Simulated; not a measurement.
# AuPbTbEuTe, PBE: a self-consistent calculation at fixed positions

Program: an electronic-structure code (development build), plane waves with its own PAW datasets. The cell is a stack of two films. It was generated, and needn't be a real material.

## Input

Lengths are in Å, energies in eV and positions fractional. Keys for the starting density, mixing and convergence are left out.

```yaml
crystal:
  lattice:
    - [4.611121, -0.008923, -0.028415]
    - [2.297832, 4.007052, 0.001981]
    - [-0.050689, 0.033346, 8.309824]
  atoms:
    - { symbol: Au, position: [0.93843, 0.327462, 0.24436] }
    - { symbol: Pb, position: [0.58144, 0.935768, 0.111203] }
    - { symbol: Tb, position: [0.280371, 0.644812, 0.361333] }
    - { symbol: Eu, position: [0.419362, 0.676334, 0.83718] }
    - { symbol: Te, position: [0.768548, 0.046283, 0.639785] }
kpoints:
  mp_grid: { grid: [5, 5, 2], shift: [0.0, 0.0, 0.5] }
magnetization:
  spin_polarized: false
scf:
  occupations: { method: fermi_dirac }
  lower_state_search: "off"
hamiltonian:
  pseudopotentials: { kind: paw }
  xc: pbe
basis:
  ecutwfc: 420
```

## Result

- Free energy: -50737.2524 eV per cell, -10147.4505 eV per atom (its zero depends on the PAW datasets)
- Energy extrapolated to zero smearing: -50736.3789 eV per cell
- Valence electrons: 85
- k-points at the start of the run: 25
- Spin: not polarised

Electrons near each atom are the smooth valence density's integral over a sphere (radii in Å: Au 1.40, Pb 1.40, Tb 1.40, Eu 1.40, Te 1.40). The spheres may overlap, only waves up to 11 Å⁻¹ are summed, and the values aren't ionic charges.

| Atom | Electrons |
|---|---|
| Au 1 | 18.00 |
| Pb 2 | 12.23 |
| Tb 3 | 16.91 |
| Eu 4 | 14.79 |
| Te 5 | 14.22 |

Long-wave Fourier components of the smooth valence density, as its integral over the cell times exp(-iG·r), in electrons:

| h k l | d, Å | Re | Im |
|---|---|---|---|
| 0 0 1 | 8.309 | -2.27 | -14.8 |
| 0 0 2 | 4.155 | -23.1 | 2.41 |
| 0 1 0 | 4.011 | -0.51 | 9.40 |
| 1 0 0 | 4.004 | -6.79 | 2.27 |
| 1 1 0 | 3.991 | 15.8 | -2.98 |
| 1 0 -1 | 3.628 | -4.13 | 15.1 |
| 0 1 1 | 3.624 | -5.76 | 13.9 |
| 1 1 -1 | 3.607 | -1.79 | -22.5 |
| 0 1 -1 | 3.601 | 9.83 | -8.27 |
| 1 1 1 | 3.588 | -22.9 | -4.05 |
| 1 0 1 | 3.587 | -15.6 | -10.8 |
| 1 0 -2 | 2.904 | -35.4 | 3.71 |
| 0 1 2 | 2.897 | -8.81 | -19.6 |
| 1 1 -2 | 2.888 | -14.0 | -9.03 |

This state isn't known to be the ground state.
